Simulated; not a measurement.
# Pt4Pr2H2, PBE: a self-consistent calculation at fixed positions

Program: an electronic-structure code (development build), plane waves with its own PAW datasets. The cell is a known structure type with other elements put in, at an estimated volume. It was generated, and needn't be a real material.

## Input

Lengths are in Å, energies in eV and positions fractional. Keys for the starting density, mixing and convergence are left out.

```yaml
crystal:
  lattice:
    - [6.76370158, 0.0, 0.0]
    - [0.0, 4.12505166, 0.0]
    - [-1.6261689, 0.0, 4.64359759]
  atoms:
    - { symbol: Pt, position: [0.571, 0.75, 0.755], spin: 0.0 }
    - { symbol: Pt, position: [0.429, 0.25, 0.245], spin: 0.0 }
    - { symbol: Pr, position: [0.1918, 0.75, 0.331], spin: 2.0 }
    - { symbol: Pr, position: [0.8082, 0.25, 0.669], spin: 2.0 }
    - { symbol: Pt, position: [0.058, 0.75, 0.771], spin: 0.0 }
    - { symbol: Pt, position: [0.942, 0.25, 0.229], spin: 0.0 }
    - { symbol: H, position: [0.582, 0.75, 0.988], spin: 0.0 }
    - { symbol: H, position: [0.418, 0.25, 0.012], spin: 0.0 }
kpoints:
  mp_grid: { grid: [3, 4, 4], shift: [0.5, 0.0, 0.0] }
magnetization:
  spin_polarized: true
scf:
  occupations: { method: fermi_dirac }
hamiltonian:
  pseudopotentials: { kind: paw }
  xc: pbe
basis:
  ecutwfc: 420
```

## Result

- Free energy: -63984.4339 eV per cell, -7998.0542 eV per atom (its zero depends on the PAW datasets)
- Energy extrapolated to zero smearing: -63984.2310 eV per cell
- Valence electrons: 100
- k-points at the start of the run: 21
- Spin: collinear
- Total spin moment of the cell: about 3.3 μB

Electrons near each atom are the smooth valence density's integral over a sphere (radii in Å: Pt 1.40, Pr 1.40, H 0.66). The spheres may overlap, only waves up to 11 Å⁻¹ are summed, and the values aren't ionic charges. The spin moments are the program's own, from other spheres that don't overlap.

| Atom | Electrons | Spin moment, μB |
|---|---|---|
| Pt 1 | 17.60 | -0.01 |
| Pt 2 | 17.60 | -0.01 |
| Pr 3 | 11.05 | 1.58 |
| Pr 4 | 11.05 | 1.58 |
| Pt 5 | 17.30 | -0.07 |
| Pt 6 | 17.30 | -0.07 |
| H 7 | 1.56 | 0.00 |
| H 8 | 1.56 | 0.00 |

Long-wave Fourier components of the smooth valence density, as its integral over the cell times exp(-iG·r), in electrons:

| h k l | d, Å | Re | Im |
|---|---|---|---|
| 1 0 0 | 6.384 | 7.02 | 0.00 |
| 0 0 1 | 4.644 | -2.17 | 0.00 |
| 1 0 -1 | 4.535 | 14.7 | 0.00 |
| 1 1 0 | 3.465 | 10.1 | 0.00 |
| 1 -1 0 | 3.465 | -10.1 | 0.00 |
| 1 0 1 | 3.275 | -13.6 | 0.00 |
| 2 0 0 | 3.192 | 23.2 | 0.00 |
| 2 0 -1 | 3.163 | -18.0 | 0.00 |
| 0 1 1 | 3.084 | -34.4 | 0.00 |
| 0 1 -1 | 3.084 | 34.4 | 0.00 |
| 1 1 -1 | 3.052 | -8.37 | 0.00 |
| 1 -1 -1 | 3.052 | 8.37 | 0.00 |
| 1 1 1 | 2.565 | -1.66 | 0.00 |
| 1 -1 1 | 2.565 | 1.66 | 0.00 |

This state isn't known to be the ground state. An open f shell has many self-consistent states, and a run often ends in a higher one.
